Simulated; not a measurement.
# Os7B4C4, BLYP: a self-consistent calculation at fixed positions

Program: an electronic-structure code (development build), plane waves with its own PAW datasets. The cell is a known structure type with other elements put in, at an estimated volume. It was generated, and needn't be a real material.

## Input

Lengths are in Å, energies in eV and positions fractional. Keys for the starting density, mixing and convergence are left out.

```yaml
crystal:
  lattice:
    - [0.0, 3.087415, 0.0]
    - [3.027425, 0.0, 0.0]
    - [1.513712, 1.543707, -15.482666]
  atoms:
    - { symbol: Os, position: [0.64725, 0.64725, 0.7055] }
    - { symbol: Os, position: [0.35275, 0.35275, 0.2945] }
    - { symbol: B, position: [0.55782, 0.55782, 0.88436] }
    - { symbol: B, position: [0.44218, 0.44218, 0.11564] }
    - { symbol: Os, position: [0.21445, 0.21445, 0.5711] }
    - { symbol: Os, position: [0.78555, 0.78555, 0.4289] }
    - { symbol: B, position: [0.52855, 0.02855, 0.9429] }
    - { symbol: B, position: [0.47145, 0.97145, 0.0571] }
    - { symbol: C, position: [0.14722, 0.14722, 0.70556] }
    - { symbol: C, position: [0.85278, 0.85278, 0.29444] }
    - { symbol: Os, position: [0.08165, 0.08165, 0.8367] }
    - { symbol: Os, position: [0.91835, 0.91835, 0.1633] }
    - { symbol: Os, position: [0.0, 0.5, 0.0] }
    - { symbol: C, position: [0.71519, 0.71519, 0.56962] }
    - { symbol: C, position: [0.28481, 0.28481, 0.43038] }
kpoints:
  mp_grid: { grid: [6, 6, 2], shift: [0.5, 0.5, 0.5] }
magnetization:
  spin_polarized: false
scf:
  occupations: { method: fermi_dirac }
  lower_state_search: "off"
hamiltonian:
  pseudopotentials: { kind: paw }
  xc: blyp
basis:
  ecutwfc: 420
```

## Result

- Free energy: -81482.7682 eV per cell, -5432.1845 eV per atom (its zero depends on the PAW datasets)
- Energy extrapolated to zero smearing: -81482.6002 eV per cell
- Valence electrons: 140
- k-points at the start of the run: 36
- Spin: not polarised

Electrons near each atom are the smooth valence density's integral over a sphere (radii in Å: Os 1.40, B 1.15, C 1.06). The spheres may overlap, only waves up to 11 Å⁻¹ are summed, and the values aren't ionic charges.

| Atom | Electrons |
|---|---|
| Os 1 | 15.27 |
| Os 2 | 15.27 |
| B 3 | 3.42 |
| B 4 | 3.42 |
| Os 5 | 15.33 |
| Os 6 | 15.33 |
| B 7 | 3.64 |
| B 8 | 3.64 |
| C 9 | 4.22 |
| C 10 | 4.22 |
| Os 11 | 15.36 |
| Os 12 | 15.36 |
| Os 13 | 15.38 |
| C 14 | 4.11 |
| C 15 | 4.11 |

Long-wave Fourier components of the smooth valence density, as its integral over the cell times exp(-iG·r), in electrons:

| h k l | d, Å | Re | Im |
|---|---|---|---|
| 0 0 1 | 15.483 | -4.43 | 0.00 |
| 0 0 2 | 7.741 | -2.27 | 0.00 |
| 0 0 3 | 5.161 | 3.20 | 0.00 |
| 0 0 4 | 3.871 | 1.71 | 0.00 |
| 0 0 5 | 3.096 | 4.84 | 0.00 |
| 1 0 0 | 3.072 | 14.8 | 0.00 |
| 1 0 1 | 3.072 | 14.8 | 0.00 |
| 0 1 0 | 3.013 | 1.78 | 0.00 |
| 0 1 1 | 3.013 | 1.78 | 0.00 |
| 1 0 2 | 2.958 | 10.0 | 0.00 |
| 1 0 -1 | 2.958 | 10.0 | 0.00 |
| 0 1 2 | 2.905 | -3.16 | 0.00 |
| 0 1 -1 | 2.905 | -3.16 | 0.00 |
| 1 0 3 | 2.763 | 5.60 | 0.00 |

This state isn't known to be the ground state.
